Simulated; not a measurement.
# Rh4Eu2, a composed functional: a self-consistent calculation at fixed positions

Program: an electronic-structure code (development build), plane waves with its own PAW datasets. The cell is strained, with displaced atoms. It was generated, and needn't be a real material.

## Input

Lengths are in Å, energies in eV and positions fractional. Keys for the starting density, mixing and convergence are left out.

```yaml
crystal:
  lattice:
    - [-0.099749, 3.84453, 3.821493]
    - [3.67425, -0.034434, 3.756178]
    - [3.634059, 3.739024, 0.005757]
  atoms:
    - { symbol: Rh, position: [0.608835, 0.618873, 0.615644] }
    - { symbol: Rh, position: [0.140532, 0.625887, 0.613485] }
    - { symbol: Rh, position: [0.616386, 0.628805, 0.141793] }
    - { symbol: Rh, position: [0.649727, 0.099862, 0.614691] }
    - { symbol: Eu, position: [0.986309, 0.02708, 0.009206] }
    - { symbol: Eu, position: [0.273606, 0.255665, 0.237794] }
kpoints:
  mp_grid: { grid: [4, 4, 4], shift: [0.0, 0.0, 0.5] }
magnetization:
  spin_polarized: false
scf:
  occupations: { method: fermi_dirac, width: 0.0352 }
  lower_state_search: "off"
hamiltonian:
  pseudopotentials: { kind: paw }
  xc:
    exchange: { pbe: { weight: 1.0, kappa: 0.729, mu: 0.2161 } }
    correlation: pbe
basis:
  ecutwfc: 420
```

## Result

- Free energy: -43106.4515 eV per cell, -7184.4086 eV per atom (its zero depends on the PAW datasets)
- Energy extrapolated to zero smearing: -43106.3296 eV per cell
- Valence electrons: 102
- k-points at the start of the run: 32
- Spin: not polarised

Electrons near each atom are the smooth valence density's integral over a sphere (radii in Å: Rh 1.40, Eu 1.40). The spheres may overlap, only waves up to 11 Å⁻¹ are summed, and the values aren't ionic charges.

| Atom | Electrons |
|---|---|
| Rh 1 | 16.44 |
| Rh 2 | 16.39 |
| Rh 3 | 16.45 |
| Rh 4 | 16.38 |
| Eu 5 | 14.89 |
| Eu 6 | 14.89 |

Long-wave Fourier components of the smooth valence density, as its integral over the cell times exp(-iG·r), in electrons:

| h k l | d, Å | Re | Im |
|---|---|---|---|
| 1 0 0 | 4.452 | -9.33 | 6.75 |
| 0 1 0 | 4.351 | -5.89 | 5.96 |
| 1 1 1 | 4.296 | -7.70 | -6.29 |
| 0 0 1 | 4.290 | -8.45 | 2.99 |
| 1 0 1 | 3.807 | 1.87 | 1.35 |
| 1 1 0 | 3.785 | 3.57 | 1.22 |
| 0 1 1 | 3.702 | 0.60 | -3.37 |
| 2 1 1 | 2.709 | 17.5 | -5.40 |
| 1 -1 0 | 2.704 | 17.4 | 6.51 |
| 1 0 -1 | 2.667 | 16.7 | -2.27 |
| 0 1 -1 | 2.660 | 16.9 | -4.52 |
| 1 2 1 | 2.626 | 16.7 | -9.42 |
| 1 1 2 | 2.606 | 16.7 | -0.99 |
| 2 0 1 | 2.328 | 20.7 | 18.6 |

This state isn't known to be the ground state.
